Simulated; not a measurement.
# Ir2Sc4Cl6, r2SCAN: a self-consistent calculation at fixed positions

Program: an electronic-structure code (development build), plane waves with its own PAW datasets. The cell is a known structure type with other elements put in, at an estimated volume. It was generated, and needn't be a real material.

## Input

Lengths are in Å, energies in eV and positions fractional. Keys for the starting density, mixing and convergence are left out.

```yaml
crystal:
  lattice:
    - [5.708646, 0.0, 0.0]
    - [-2.854323, 4.943837, 0.0]
    - [0.0, 0.0, 8.737239]
  atoms:
    - { symbol: Ir, position: [0.0, 0.0, 0.0] }
    - { symbol: Ir, position: [0.0, 0.0, 0.5] }
    - { symbol: Sc, position: [0.66667, 0.33333, 0.55235] }
    - { symbol: Sc, position: [0.33334, 0.66667, 0.05235] }
    - { symbol: Sc, position: [0.66667, 0.33333, 0.94765] }
    - { symbol: Sc, position: [0.33333, 0.66666, 0.44765] }
    - { symbol: Cl, position: [0.3178, 0.1589, 0.25] }
    - { symbol: Cl, position: [0.1589, 0.3178, 0.75] }
    - { symbol: Cl, position: [0.8411, 0.1589, 0.25] }
    - { symbol: Cl, position: [0.6822, 0.8411, 0.75] }
    - { symbol: Cl, position: [0.8411, 0.6822, 0.25] }
    - { symbol: Cl, position: [0.1589, 0.8411, 0.75] }
kpoints:
  mp_grid: { grid: [4, 4, 2], shift: [0.0, 0.0, 0.5] }
magnetization:
  spin_polarized: false
scf:
  occupations: { method: cold, width: 0.0202 }
  lower_state_search: "off"
hamiltonian:
  pseudopotentials: { kind: paw }
  xc: r2scan
basis:
  ecutwfc: 500
```

## Result

- Free energy: -38960.2374 eV per cell, -3246.6864 eV per atom (its zero depends on the PAW datasets)
- Energy extrapolated to zero smearing: -38960.2374 eV per cell
- Valence electrons: 120
- k-points at the start of the run: 4
- Spin: not polarised

Electrons near each atom are the smooth valence density's integral over a sphere (radii in Å: Ir 1.40, Sc 1.40, Cl 1.28). The spheres may overlap, only waves up to 11 Å⁻¹ are summed, and the values aren't ionic charges.

| Atom | Electrons |
|---|---|
| Ir 1 | 15.70 |
| Ir 2 | 15.70 |
| Sc 3 | 9.23 |
| Sc 4 | 9.23 |
| Sc 5 | 9.23 |
| Sc 6 | 9.23 |
| Cl 7 | 6.25 |
| Cl 8 | 6.25 |
| Cl 9 | 6.25 |
| Cl 10 | 6.25 |
| Cl 11 | 6.25 |
| Cl 12 | 6.25 |

Long-wave Fourier components of the smooth valence density, as its integral over the cell times exp(-iG·r), in electrons:

| h k l | d, Å | Re | Im |
|---|---|---|---|
| 0 1 0 | 4.944 | 17.9 | 0.00 |
| 1 0 0 | 4.944 | 17.9 | 0.00 |
| 1 -1 0 | 4.944 | 17.9 | 0.00 |
| 0 0 2 | 4.369 | 21.2 | 0.00 |
| 0 1 1 | 4.303 | 1.06 | 0.00 |
| 0 1 -1 | 4.303 | -1.06 | 0.00 |
| 1 0 1 | 4.303 | -1.06 | 0.00 |
| 1 0 -1 | 4.303 | 1.06 | 0.00 |
| 1 -1 1 | 4.303 | 1.06 | 0.00 |
| 1 -1 -1 | 4.303 | -1.06 | 0.00 |
| 0 1 2 | 3.274 | 5.99 | 0.00 |
| 0 1 -2 | 3.274 | 5.99 | 0.00 |
| 1 0 2 | 3.274 | 5.99 | 0.00 |
| 1 0 -2 | 3.274 | 5.99 | 0.00 |

This state isn't known to be the ground state.
